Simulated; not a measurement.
# CaTe, r2SCAN: a self-consistent calculation at fixed positions

Program: an electronic-structure code (development build), plane waves with its own PAW datasets. The cell matches entry 1010881 of the Crystallography Open Database, at 1.002 times its volume per atom.

## Input

Lengths are in Å, energies in eV and positions fractional. Keys for the starting density, mixing and convergence are left out.

```yaml
crystal:
  lattice:
    - [0.0, 3.174331, 3.174331]
    - [3.174331, 0.0, 3.174331]
    - [3.174331, 3.174331, 0.0]
  atoms:
    - { symbol: Ca, position: [0.0, 0.0, 0.0] }
    - { symbol: Te, position: [0.5, 0.5, 0.5] }
kpoints:
  mp_grid: { grid: [5, 5, 5], shift: [0.0, 0.0, 0.0] }
magnetization:
  spin_polarized: false
scf:
  occupations: { method: methfessel_paxton, width: 0.0469 }
  lower_state_search: "off"
hamiltonian:
  pseudopotentials: { kind: paw }
  xc: r2scan
basis:
  ecutwfc: 500
```

## Result

- Free energy: -8820.3412 eV per cell, -4410.1706 eV per atom (its zero depends on the PAW datasets)
- Energy extrapolated to zero smearing: -8820.3412 eV per cell
- Valence electrons: 26
- k-points at the start of the run: 10
- Spin: not polarised

Electrons near each atom are the smooth valence density's integral over a sphere (radii in Å: Ca 1.40, Te 1.40). The spheres may overlap, only waves up to 11 Å⁻¹ are summed, and the values aren't ionic charges.

| Atom | Electrons |
|---|---|
| Ca 1 | 8.36 |
| Te 2 | 14.28 |

Long-wave Fourier components of the smooth valence density, as its integral over the cell times exp(-iG·r), in electrons:

| h k l | d, Å | Re | Im |
|---|---|---|---|
| 1 1 1 | 3.665 | -4.63 | 0.00 |
| 0 0 1 | 3.665 | -4.63 | 0.00 |
| 0 1 0 | 3.665 | -4.63 | 0.00 |
| 1 0 0 | 3.665 | -4.63 | 0.00 |
| 0 1 1 | 3.174 | 15.7 | 0.00 |
| 1 0 1 | 3.174 | 15.7 | 0.00 |
| 1 1 0 | 3.174 | 15.7 | 0.00 |
| 1 1 2 | 2.245 | 11.1 | 0.00 |
| 1 2 1 | 2.245 | 11.1 | 0.00 |
| 1 -1 0 | 2.245 | 11.1 | 0.00 |
| 2 1 1 | 2.245 | 11.1 | 0.00 |
| 0 1 -1 | 2.245 | 11.1 | 0.00 |
| 1 0 -1 | 2.245 | 11.1 | 0.00 |
| 0 2 1 | 1.914 | -2.18 | 0.00 |

This state isn't known to be the ground state.
